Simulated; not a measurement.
# AuOK3, r2SCAN0: a self-consistent calculation at fixed positions

Program: an electronic-structure code (development build), plane waves with its own PAW datasets. The cell is strained, with displaced atoms. It was generated, and needn't be a real material.

## Input

Lengths are in Å, energies in eV and positions fractional. Keys for the starting density, mixing and convergence are left out.

```yaml
crystal:
  lattice:
    - [5.298771, -0.004537, 0.079651]
    - [-0.004537, 5.294869, -0.081098]
    - [0.079651, -0.081098, 5.316074]
  atoms:
    - { symbol: Au, position: [0.984609, 0.012925, 0.025559] }
    - { symbol: O, position: [0.507716, 0.526103, 0.522653] }
    - { symbol: K, position: [0.516675, 0.504288, 0.043084] }
    - { symbol: K, position: [0.03235, 0.476444, 0.504132] }
    - { symbol: K, position: [0.510826, 0.996164, 0.544653] }
kpoints:
  mp_grid: { grid: [2, 2, 2], shift: [0, 0, 0] }
magnetization:
  spin_polarized: false
scf:
  occupations: { method: gaussian, width: 0.1385 }
hamiltonian:
  pseudopotentials: { kind: paw }
  xc: r2scan0
basis:
  ecutwfc: 500
```

## Result

The hybrid ran on the mesh above. Its free energy and density were then corrected to a 4×4×4 mesh, by adding the change that an r2SCAN run showed between the two meshes.

- Free energy: -18357.0348 eV per cell, -3671.4070 eV per atom (its zero depends on the PAW datasets)
- Valence electrons: 52
- k-points at the start of the run: 8
- Spin: not polarised

Electrons near each atom are the smooth valence density's integral over a sphere (radii in Å: Au 1.40, O 0.95, K 1.40). The spheres may overlap, only waves up to 11 Å⁻¹ are summed, and the values aren't ionic charges.

| Atom | Electrons |
|---|---|
| Au 1 | 17.81 |
| O 2 | 5.59 |
| K 3 | 7.87 |
| K 4 | 7.87 |
| K 5 | 7.87 |

Long-wave Fourier components of the smooth valence density, as the integral over the cell of the density times exp(-iG·r), in electrons:

| h k l | d, Å | Re | Im |
|---|---|---|---|
| 0 0 1 | 5.312 | 3.00 | -1.48 |
| 1 0 0 | 5.297 | 2.96 | 1.69 |
| 0 1 0 | 5.293 | 3.23 | -1.05 |
| 1 0 1 | 3.808 | 13.6 | -0.45 |
| 0 1 -1 | 3.808 | 13.8 | -1.21 |
| 1 -1 0 | 3.746 | 13.5 | 5.22 |
| 1 1 0 | 3.742 | 13.2 | -1.13 |
| 1 0 -1 | 3.696 | 12.8 | 5.35 |
| 0 1 1 | 3.694 | 13.0 | -0.96 |
| 1 -1 1 | 3.125 | 22.2 | -5.27 |
| 1 1 -1 | 3.060 | 22.4 | 4.20 |
| 1 1 1 | 3.059 | 22.3 | -4.19 |
| 1 -1 -1 | 3.002 | 21.4 | 3.07 |
| 0 0 2 | 2.656 | 26.1 | -9.38 |

This state isn't known to be the ground state.
